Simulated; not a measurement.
# Rb2O6N2, r2SCAN: a self-consistent calculation at fixed positions

Program: an electronic-structure code (development build), plane waves with its own PAW datasets. The cell is strained, with displaced atoms. It was generated, and needn't be a real material.

## Input

Lengths are in Å, energies in eV and positions fractional. Keys for the starting density, mixing and convergence are left out.

```yaml
crystal:
  lattice:
    - [5.584168, 0.020971, 0.002568]
    - [0.019172, 5.270846, 0.004263]
    - [0.002174, 0.003948, 4.745301]
  atoms:
    - { symbol: Rb, position: [0.995984, 0.499578, 0.599315] }
    - { symbol: Rb, position: [0.503738, 0.000511, 0.399014] }
    - { symbol: O, position: [0.000132, 0.996254, 0.262153] }
    - { symbol: O, position: [0.497072, 0.506569, 0.738236] }
    - { symbol: O, position: [0.189893, 0.995057, 0.870368] }
    - { symbol: O, position: [0.808145, 0.00365, 0.875815] }
    - { symbol: O, position: [0.688021, 0.496291, 0.125123] }
    - { symbol: O, position: [0.318425, 0.496536, 0.132078] }
    - { symbol: "N", position: [0.998758, 0.011559, 0.99459] }
    - { symbol: "N", position: [0.498052, 0.499298, 0.994872] }
kpoints:
  mp_grid: { grid: [3, 4, 4], shift: [0.0, 0.0, 0.5] }
magnetization:
  spin_polarized: false
scf:
  occupations: { method: fermi_dirac }
  lower_state_search: "off"
hamiltonian:
  pseudopotentials: { kind: paw }
  xc: r2scan
basis:
  ecutwfc: 500
```

## Result

- Free energy: -10731.5589 eV per cell, -1073.1559 eV per atom (its zero depends on the PAW datasets)
- Energy extrapolated to zero smearing: -10731.5589 eV per cell
- Valence electrons: 64
- k-points at the start of the run: 24
- Spin: not polarised

Electrons near each atom are the smooth valence density's integral over a sphere (radii in Å: Rb 1.40, O 0.95, N 1.02). The spheres may overlap, only waves up to 11 Å⁻¹ are summed, and the values aren't ionic charges.

| Atom | Electrons |
|---|---|
| Rb 1 | 7.48 |
| Rb 2 | 7.48 |
| O 3 | 5.98 |
| O 4 | 6.10 |
| O 5 | 6.08 |
| O 6 | 6.12 |
| O 7 | 6.08 |
| O 8 | 6.15 |
| N 9 | 6.98 |
| N 10 | 7.21 |

Long-wave Fourier components of the smooth valence density, as the integral over the cell of the density times exp(-iG·r), in electrons:

| h k l | d, Å | Re | Im |
|---|---|---|---|
| 1 0 0 | 5.584 | -0.38 | 0.33 |
| 0 1 0 | 5.271 | -0.02 | -0.20 |
| 0 0 1 | 4.745 | 11.5 | 0.07 |
| 1 1 0 | 3.847 | 14.1 | -0.14 |
| 1 -1 0 | 3.819 | 13.5 | 0.28 |
| 1 0 1 | 3.618 | -0.13 | 1.75 |
| 1 0 -1 | 3.614 | -0.35 | -1.50 |
| 0 1 1 | 3.530 | -0.21 | -2.04 |
| 0 1 -1 | 3.524 | 0.32 | 1.29 |
| 1 1 1 | 2.991 | 17.0 | -0.01 |
| 1 1 -1 | 2.986 | 15.9 | -0.25 |
| 1 -1 -1 | 2.976 | 16.3 | 0.31 |
| 1 -1 1 | 2.974 | 15.9 | -0.09 |
| 2 0 0 | 2.792 | 9.07 | 0.41 |

This state isn't known to be the ground state.
